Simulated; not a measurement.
# Si2Ir2Nd, PBE: a self-consistent calculation at fixed positions

Program: an electronic-structure code (development build), plane waves with its own PAW datasets. The cell is a known structure type with other elements put in, then strained and with its atoms displaced. It was generated, and needn't be a real material.

## Input

Lengths are in Å, energies in eV and positions fractional. Keys for the starting density, mixing and convergence are left out.

```yaml
crystal:
  lattice:
    - [0.001685, 4.066834, -0.021525]
    - [4.072765, 0.001685, 0.007069]
    - [2.027763, 2.06307, -5.445847]
  atoms:
    - { symbol: Si, position: [0.371088, 0.407842, 0.229293] }
    - { symbol: Si, position: [0.622187, 0.618744, 0.755174] }
    - { symbol: Ir, position: [0.738259, 0.250469, 0.507019] }
    - { symbol: Ir, position: [0.260093, 0.737868, 0.498925] }
    - { symbol: Nd, position: [0.985551, 0.982675, 0.0084] }
kpoints:
  mp_grid: { grid: [5, 5, 4], shift: [0.5, 0.5, 0.5] }
magnetization:
  spin_polarized: false
scf:
  occupations: { method: fermi_dirac }
  lower_state_search: "off"
hamiltonian:
  pseudopotentials: { kind: paw }
  xc: pbe
basis:
  ecutwfc: 420
```

## Result

- Free energy: -32476.3466 eV per cell, -6495.2693 eV per atom (its zero depends on the PAW datasets)
- Energy extrapolated to zero smearing: -32476.0435 eV per cell
- Valence electrons: 56
- k-points at the start of the run: 50
- Spin: not polarised

Electrons near each atom are the smooth valence density's integral over a sphere (radii in Å: Si 1.40, Ir 1.40, Nd 1.40). The spheres may overlap, only waves up to 11 Å⁻¹ are summed, and the values aren't ionic charges.

| Atom | Electrons |
|---|---|
| Si 1 | 3.68 |
| Si 2 | 3.80 |
| Ir 3 | 16.08 |
| Ir 4 | 16.09 |
| Nd 5 | 11.51 |

Long-wave Fourier components of the smooth valence density, as the integral over the cell of the density times exp(-iG·r), in electrons:

| h k l | d, Å | Re | Im |
|---|---|---|---|
| 0 0 1 | 5.438 | -17.5 | -0.01 |
| 1 0 1 | 3.822 | 6.74 | 0.12 |
| 0 1 0 | 3.818 | 4.59 | 1.14 |
| 0 1 1 | 3.810 | 7.58 | 0.61 |
| 1 0 0 | 3.796 | 4.20 | 0.70 |
| 1 1 1 | 2.879 | -11.1 | 0.43 |
| 1 -1 0 | 2.877 | -11.0 | 0.71 |
| 1 0 2 | 2.721 | 6.28 | 0.03 |
| 0 0 2 | 2.719 | 21.8 | -1.44 |
| 0 1 -1 | 2.713 | 6.66 | 0.82 |
| 0 1 2 | 2.703 | 5.04 | 0.04 |
| 1 0 -1 | 2.692 | 8.18 | 0.82 |
| 1 -1 1 | 2.553 | 21.8 | -1.16 |
| 1 1 2 | 2.550 | 21.6 | 0.56 |

This state isn't known to be the ground state. Spin polarisation was switched off, and a magnetic state may lie much lower.
